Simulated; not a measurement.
# Hf3Re8, r2SCAN: a self-consistent calculation at fixed positions

Program: an electronic-structure code (development build), plane waves with its own PAW datasets. The cell is a crystal's, with a point defect. It was generated, and needn't be a real material.

## Input

Lengths are in Å, energies in eV and positions fractional. Keys for the starting density, mixing and convergence are left out.

```yaml
crystal:
  lattice:
    - [-7.574213, 3.767898, 3.883168]
    - [3.786782, 0.032532, 3.849988]
    - [3.812149, 3.810819, 0.007165]
  atoms:
    - { symbol: Hf, position: [0.999786, 0.00949, 0.997672] }
    - { symbol: Hf, position: [0.499542, 0.500331, 0.480036] }
    - { symbol: Hf, position: [0.625841, 0.864967, 0.87778] }
    - { symbol: Re, position: [0.299024, 0.966115, 0.919073] }
    - { symbol: Re, position: [0.803887, 0.424073, 0.436029] }
    - { symbol: Re, position: [0.056352, 0.667203, 0.682248] }
    - { symbol: Re, position: [0.573166, 0.19682, 0.197771] }
    - { symbol: Re, position: [0.326592, 0.947135, 0.4419] }
    - { symbol: Re, position: [0.810378, 0.465354, 0.926157] }
    - { symbol: Re, position: [0.310847, 0.432793, 0.934607] }
    - { symbol: Re, position: [0.812427, 0.942294, 0.427071] }
kpoints:
  mp_grid: { grid: [2, 4, 4], shift: [0.0, 0.0, 0.5] }
magnetization:
  spin_polarized: false
scf:
  occupations: { method: fermi_dirac }
  lower_state_search: "off"
hamiltonian:
  pseudopotentials: { kind: paw }
  xc: r2scan
basis:
  ecutwfc: 500
```

## Result

- Free energy: -134243.6723 eV per cell, -12203.9702 eV per atom (its zero depends on the PAW datasets)
- Energy extrapolated to zero smearing: -134243.5273 eV per cell
- Valence electrons: 198
- k-points at the start of the run: 16
- Spin: not polarised

Electrons near each atom are the smooth valence density's integral over a sphere (radii in Å: Hf 1.40, Re 1.40). The spheres may overlap, only waves up to 11 Å⁻¹ are summed, and the values aren't ionic charges.

| Atom | Electrons |
|---|---|
| Hf 1 | 23.73 |
| Hf 2 | 23.78 |
| Hf 3 | 23.82 |
| Re 4 | 13.60 |
| Re 5 | 13.80 |
| Re 6 | 13.61 |
| Re 7 | 13.82 |
| Re 8 | 13.65 |
| Re 9 | 13.73 |
| Re 10 | 13.70 |
| Re 11 | 13.74 |

Long-wave Fourier components of the smooth valence density, as its integral over the cell times exp(-iG·r), in electrons:

| h k l | d, Å | Re | Im |
|---|---|---|---|
| 1 0 0 | 8.808 | -17.4 | 19.1 |
| 0 1 0 | 4.619 | 13.0 | 11.7 |
| 1 -1 -1 | 4.593 | 19.4 | 15.4 |
| 0 0 1 | 4.585 | 13.7 | 13.6 |
| 0 1 1 | 4.424 | 8.81 | -7.76 |
| 1 0 -1 | 4.413 | 10.7 | -13.7 |
| 2 0 0 | 4.404 | 8.94 | 8.71 |
| 1 -1 0 | 4.373 | 14.7 | -10.7 |
| 1 1 0 | 3.856 | 16.5 | -2.16 |
| 2 -1 -1 | 3.793 | 17.7 | -0.44 |
| 1 0 1 | 3.792 | 24.0 | 3.35 |
| 1 1 1 | 3.523 | -11.7 | -21.0 |
| 2 0 -1 | 3.515 | -13.9 | -12.8 |
| 2 -1 0 | 3.461 | -14.4 | -12.0 |

This state isn't known to be the ground state.
